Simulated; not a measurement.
# Li4Cl4, PBE: a self-consistent calculation at fixed positions

Program: an electronic-structure code (development build), plane waves with its own PAW datasets. The cell is strained, with displaced atoms. It was generated, and needn't be a real material.

## Input

Lengths are in Å, energies in eV and positions fractional. Keys for the starting density, mixing and convergence are left out.

```yaml
crystal:
  lattice:
    - [-2.594435, -0.00903, 2.58721]
    - [2.582167, -5.178965, 2.593003]
    - [2.622187, 5.200924, 2.596902]
  atoms:
    - { symbol: Li, position: [0.925689, 0.973759, 0.005201] }
    - { symbol: Li, position: [0.030974, 0.495906, 0.507353] }
    - { symbol: Li, position: [0.452889, 0.007965, 0.460565] }
    - { symbol: Li, position: [0.488361, 0.542593, 0.033924] }
    - { symbol: Cl, position: [0.983064, 0.261511, 0.782907] }
    - { symbol: Cl, position: [0.994491, 0.754875, 0.250779] }
    - { symbol: Cl, position: [0.492382, 0.294693, 0.263983] }
    - { symbol: Cl, position: [0.566976, 0.73311, 0.751716] }
kpoints:
  mp_grid: { grid: [5, 3, 3], shift: [0.5, 0.0, 0.0] }
magnetization:
  spin_polarized: false
scf:
  occupations: { method: fermi_dirac, width: 0.148 }
  lower_state_search: "off"
hamiltonian:
  pseudopotentials: { kind: paw }
  xc: pbe
basis:
  ecutwfc: 420
```

## Result

- Free energy: -5150.8781 eV per cell, -643.8598 eV per atom (its zero depends on the PAW datasets)
- Energy extrapolated to zero smearing: -5150.8781 eV per cell
- Valence electrons: 40
- k-points at the start of the run: 23
- Spin: not polarised

Electrons near each atom are the smooth valence density's integral over a sphere (radii in Å: Li 1.40, Cl 1.28). The spheres may overlap, only waves up to 11 Å⁻¹ are summed, and the values aren't ionic charges.

| Atom | Electrons |
|---|---|
| Li 1 | 2.73 |
| Li 2 | 2.71 |
| Li 3 | 2.55 |
| Li 4 | 2.77 |
| Cl 5 | 6.23 |
| Cl 6 | 6.29 |
| Cl 7 | 6.27 |
| Cl 8 | 6.28 |

Long-wave Fourier components of the smooth valence density, as its integral over the cell times exp(-iG·r), in electrons:

| h k l | d, Å | Re | Im |
|---|---|---|---|
| 0 0 1 | 6.015 | 0.79 | -1.07 |
| 0 1 0 | 5.981 | -2.53 | 0.99 |
| 0 1 -1 | 5.190 | -0.03 | 0.40 |
| 0 1 1 | 3.675 | 0.40 | 0.60 |
| 1 0 0 | 3.664 | 0.22 | 2.06 |
| 0 1 -2 | 3.138 | -0.81 | -1.27 |
| 1 0 -1 | 3.136 | 2.90 | 0.65 |
| 1 1 0 | 3.125 | -0.50 | 0.70 |
| 1 -1 0 | 3.124 | 2.70 | 0.60 |
| 0 2 -1 | 3.123 | -3.11 | 0.83 |
| 1 0 1 | 3.122 | -1.37 | 2.80 |
| 0 0 2 | 3.008 | -7.03 | 2.04 |
| 1 1 -1 | 3.000 | -7.05 | 1.68 |
| 0 2 0 | 2.991 | -6.59 | 1.48 |

This state isn't known to be the ground state.
